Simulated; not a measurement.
# InLi2Au, r2SCAN: a self-consistent calculation at fixed positions

Program: an electronic-structure code (development build), plane waves with its own PAW datasets. The cell is strained, with displaced atoms. It was generated, and needn't be a real material.

## Input

Lengths are in Å, energies in eV and positions fractional. Keys for the starting density, mixing and convergence are left out.

```yaml
crystal:
  lattice:
    - [0.104062, 3.182348, 3.105049]
    - [3.335282, -0.039374, 3.248485]
    - [3.198262, 3.188764, 0.097647]
  atoms:
    - { symbol: In, position: [0.013287, 0.983513, 0.99712] }
    - { symbol: Li, position: [0.257667, 0.214786, 0.274919] }
    - { symbol: Au, position: [0.750105, 0.734984, 0.747779] }
    - { symbol: Li, position: [0.542967, 0.472659, 0.480179] }
kpoints:
  mp_grid: { grid: [5, 5, 5], shift: [0.5, 0.0, 0.0] }
magnetization:
  spin_polarized: false
scf:
  occupations: { method: fermi_dirac, width: 0.0229 }
  lower_state_search: "off"
hamiltonian:
  pseudopotentials: { kind: paw }
  xc: r2scan
basis:
  ecutwfc: 500
```

## Result

- Free energy: -19187.4863 eV per cell, -4796.8716 eV per atom (its zero depends on the PAW datasets)
- Energy extrapolated to zero smearing: -19187.4852 eV per cell
- Valence electrons: 38
- k-points at the start of the run: 63
- Spin: not polarised

Electrons near each atom are the smooth valence density's integral over a sphere (radii in Å: In 1.40, Li 1.40, Au 1.40). The spheres may overlap, only waves up to 11 Å⁻¹ are summed, and the values aren't ionic charges.

| Atom | Electrons |
|---|---|
| In 1 | 11.65 |
| Li 2 | 2.80 |
| Au 3 | 17.99 |
| Li 4 | 2.83 |

Long-wave Fourier components of the smooth valence density, as its integral over the cell times exp(-iG·r), in electrons:

| h k l | d, Å | Re | Im |
|---|---|---|---|
| 0 1 0 | 3.797 | 6.05 | 12.4 |
| 1 1 1 | 3.735 | 8.29 | -11.4 |
| 0 0 1 | 3.584 | 6.14 | 11.4 |
| 1 0 0 | 3.573 | 6.57 | 11.2 |
| 0 1 1 | 3.208 | -4.45 | 0.09 |
| 1 0 1 | 3.205 | -4.37 | -0.58 |
| 1 1 0 | 3.121 | -4.21 | -1.51 |
| 1 2 1 | 2.327 | 17.4 | 3.27 |
| 1 -1 0 | 2.278 | 17.0 | -2.94 |
| 1 1 2 | 2.256 | 17.0 | 1.36 |
| 0 1 -1 | 2.252 | 16.9 | 1.79 |
| 2 1 1 | 2.221 | 16.7 | 0.22 |
| 1 0 -1 | 2.157 | 16.1 | -1.07 |
| 0 2 1 | 1.979 | 4.18 | -4.93 |

This state isn't known to be the ground state.
